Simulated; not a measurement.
# Fe2O2, HSE06: a self-consistent calculation at fixed positions

Program: an electronic-structure code (development build), plane waves with its own PAW datasets. The cell is a known structure type with other elements put in, at an estimated volume. It was generated, and needn't be a real material.

## Input

Lengths are in Å, energies in eV and positions fractional. Keys for the starting density, mixing and convergence are left out.

```yaml
crystal:
  lattice:
    - [1.564885, 2.710447, 0.0]
    - [-1.564875, 2.710447, 0.0]
    - [0.0, 0.0, 5.01418]
  atoms:
    - { symbol: Fe, position: [0.33333, 0.33334, 0.5], spin: 4.0 }
    - { symbol: Fe, position: [0.66667, 0.66666, 0.0], spin: 4.0 }
    - { symbol: O, position: [0.66667, 0.66666, 0.37901] }
    - { symbol: O, position: [0.33333, 0.33334, 0.87901] }
kpoints:
  mp_grid: { grid: [7, 7, 4], shift: [0, 0, 0] }
magnetization:
  spin_polarized: true
scf:
  occupations: { method: fermi_dirac, width: 0.0217 }
hamiltonian:
  pseudopotentials: { kind: paw }
  xc: hse06
basis:
  ecutwfc: 420
```

## Result

- Free energy: -10092.5570 eV per cell, -2523.1393 eV per atom (its zero depends on the PAW datasets)
- Energy extrapolated to zero smearing: -10092.5570 eV per cell
- Valence electrons: 44
- k-points at the start of the run: 24
- Spin: collinear
- Total spin moment of the cell: about 0.0 μB

Electrons near each atom are the smooth valence density's integral over a sphere (radii in Å: Fe 1.40, O 0.95). The spheres may overlap, only waves up to 11 Å⁻¹ are summed, and the values aren't ionic charges. The spin moments are the program's own, from other spheres that don't overlap.

| Atom | Electrons | Spin moment, μB |
|---|---|---|
| Fe 1 | 16.34 | 3.16 |
| Fe 2 | 16.34 | -3.16 |
| O 3 | 5.90 | 0.10 |
| O 4 | 5.90 | -0.10 |

Long-wave Fourier components of the smooth valence density, as its integral over the cell times exp(-iG·r), in electrons:

| h k l | d, Å | Re | Im |
|---|---|---|---|
| 1 0 0 | 2.710 | -15.0 | 0.06 |
| 0 1 0 | 2.710 | -15.0 | 0.00 |
| 1 1 0 | 2.710 | -15.0 | 0.06 |
| 0 0 2 | 2.507 | 20.8 | 7.99 |
| 1 0 1 | 2.384 | 4.48 | 12.4 |
| 1 0 -1 | 2.384 | -4.52 | 12.2 |
| 0 1 1 | 2.384 | 4.56 | 12.3 |
| 0 1 -1 | 2.384 | -4.56 | 12.3 |
| 1 1 1 | 2.384 | -4.48 | -12.4 |
| 1 1 -1 | 2.384 | 4.52 | -12.2 |
| 1 0 2 | 1.841 | -8.11 | -2.55 |
| 1 0 -2 | 1.841 | -7.86 | 2.59 |
| 0 1 2 | 1.841 | -7.99 | -2.73 |
| 0 1 -2 | 1.841 | -7.99 | 2.73 |

This state isn't known to be the ground state. A hybrid can settle in a wrong state on a partly filled d or f shell, so these values are doubtful.
